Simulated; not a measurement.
# F6CdTi, r2SCAN: a self-consistent calculation at fixed positions

Program: an electronic-structure code (development build), plane waves with its own PAW datasets. The cell is a known structure type with other elements put in, at an estimated volume. It was generated, and needn't be a real material.

## Input

Lengths are in Å, energies in eV and positions fractional. Keys for the starting density, mixing and convergence are left out.

```yaml
crystal:
  lattice:
    - [5.25872194, 0.0, 0.0]
    - [-2.62936097, 4.5541896, 0.0]
    - [0.0, -3.03612302, 4.72337948]
  atoms:
    - { symbol: F, position: [0.421, 0.23, 0.249] }
    - { symbol: F, position: [0.019, 0.44, 0.249] }
    - { symbol: F, position: [0.809, 0.828, 0.249] }
    - { symbol: F, position: [0.579, 0.77, 0.751] }
    - { symbol: F, position: [0.981, 0.56, 0.751] }
    - { symbol: F, position: [0.191, 0.172, 0.751] }
    - { symbol: Cd, position: [0.5, 0.0, 0.5] }
    - { symbol: Ti, position: [0.0, 0.0, 0.0] }
kpoints:
  mp_grid: { grid: [4, 5, 4], shift: [0.0, 0.5, 0.0] }
magnetization:
  spin_polarized: false
scf:
  occupations: { method: fermi_dirac }
  lower_state_search: "off"
hamiltonian:
  pseudopotentials: { kind: paw }
  xc: r2scan
basis:
  ecutwfc: 500
```

## Result

- Free energy: -15637.7530 eV per cell, -1954.7191 eV per atom (its zero depends on the PAW datasets)
- Energy extrapolated to zero smearing: -15637.7530 eV per cell
- Valence electrons: 74
- k-points at the start of the run: 42
- Spin: not polarised

Electrons near each atom are the smooth valence density's integral over a sphere (radii in Å: F 0.96, Cd 1.40, Ti 1.40). The spheres may overlap, only waves up to 11 Å⁻¹ are summed, and the values aren't ionic charges.

| Atom | Electrons |
|---|---|
| F 1 | 6.68 |
| F 2 | 6.68 |
| F 3 | 6.68 |
| F 4 | 6.68 |
| F 5 | 6.68 |
| F 6 | 6.68 |
| Cd 7 | 18.27 |
| Ti 8 | 11.03 |

Long-wave Fourier components of the smooth valence density, as its integral over the cell times exp(-iG·r), in electrons:

| h k l | d, Å | Re | Im |
|---|---|---|---|
| 0 0 1 | 4.723 | -7.16 | 0.00 |
| 0 1 -1 | 4.336 | -1.26 | 0.00 |
| 1 0 0 | 4.336 | -1.26 | 0.00 |
| 1 -1 0 | 4.336 | -1.26 | 0.00 |
| 0 1 0 | 3.831 | 19.3 | 0.00 |
| 1 0 -1 | 3.831 | 19.3 | 0.00 |
| 1 -1 1 | 3.831 | 19.3 | 0.00 |
| 1 0 1 | 2.796 | 23.0 | 0.00 |
| 1 -1 -1 | 2.796 | 23.0 | 0.00 |
| 0 1 -2 | 2.796 | 23.0 | 0.00 |
| 1 1 -1 | 2.629 | 5.09 | 0.00 |
| 1 -2 1 | 2.629 | 5.09 | 0.00 |
| 2 -1 0 | 2.629 | 5.09 | 0.00 |
| 0 1 1 | 2.406 | -10.2 | 0.00 |

This state isn't known to be the ground state.
